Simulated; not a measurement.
# RhLiO2, LDA with spin-orbit coupling: a self-consistent calculation at fixed positions

Program: an electronic-structure code (development build), plane waves with its own PAW datasets. The cell is strained, with displaced atoms. It was generated, and needn't be a real material.

## Input

Lengths are in Å, energies in eV and positions fractional. Keys for the starting density, mixing and convergence are left out.

```yaml
crystal:
  lattice:
    - [2.990314, 0.002566, 0.035805]
    - [-1.492934, 2.619475, -0.022774]
    - [-1.437902, 0.863425, 4.677622]
  atoms:
    - { symbol: Rh, position: [0.961021, 0.991191, 0.976532], spin: 1, spin_axis: [-0.28936, 0.17375, 0.94132] }
    - { symbol: Li, position: [0.530871, 0.499394, 0.49251] }
    - { symbol: O, position: [0.231857, 0.756402, 0.729888] }
    - { symbol: O, position: [0.757811, 0.224226, 0.261289] }
kpoints:
  mp_grid: { grid: [7, 7, 4], shift: [0.0, 0.0, 0.0] }
magnetization:
  noncollinear: true
  spin_orbit: true
scf:
  occupations: { method: fermi_dirac, width: 0.0631 }
hamiltonian:
  pseudopotentials: { kind: paw_fr }
  xc: lda
basis:
  ecutwfc: 420
```

## Result

- Free energy: -7592.1012 eV per cell, -1898.0253 eV per atom (its zero depends on the PAW datasets)
- Energy extrapolated to zero smearing: -7592.1011 eV per cell
- Valence electrons: 32
- k-points at the start of the run: 196
- Spin: spinor wavefunctions, with every site's spin moment under 0.01 μB

Electrons near each atom are the smooth valence density's integral over a sphere (radii in Å: Rh 1.40, Li 1.40, O 0.95). The spheres may overlap, only waves up to 11 Å⁻¹ are summed, and the values aren't ionic charges.

| Atom | Electrons |
|---|---|
| Rh 1 | 16.40 |
| Li 2 | 3.69 |
| O 3 | 5.62 |
| O 4 | 5.58 |

Long-wave Fourier components of the smooth valence density, as the integral over the cell of the density times exp(-iG·r), in electrons:

| h k l | d, Å | Re | Im |
|---|---|---|---|
| 0 0 1 | 4.696 | 10.2 | 1.84 |
| 0 1 0 | 2.578 | 8.29 | 0.54 |
| 1 0 0 | 2.564 | 7.86 | 2.59 |
| 1 -1 -1 | 2.542 | 6.78 | 0.82 |
| 0 1 1 | 2.453 | 2.75 | 1.19 |
| 1 -1 0 | 2.453 | 2.83 | 1.54 |
| 1 0 -1 | 2.423 | 2.77 | 0.40 |
| 0 0 2 | 2.348 | 2.61 | 2.23 |
| 1 0 1 | 2.111 | 14.4 | 2.93 |
| 0 1 -1 | 2.106 | 14.9 | -0.54 |
| 1 -1 -2 | 2.067 | 14.5 | -1.70 |
| 1 -1 1 | 1.931 | 6.17 | 2.34 |
| 0 1 2 | 1.915 | 5.02 | 2.09 |
| 1 0 -2 | 1.893 | 5.43 | 0.09 |

This state isn't known to be the ground state.
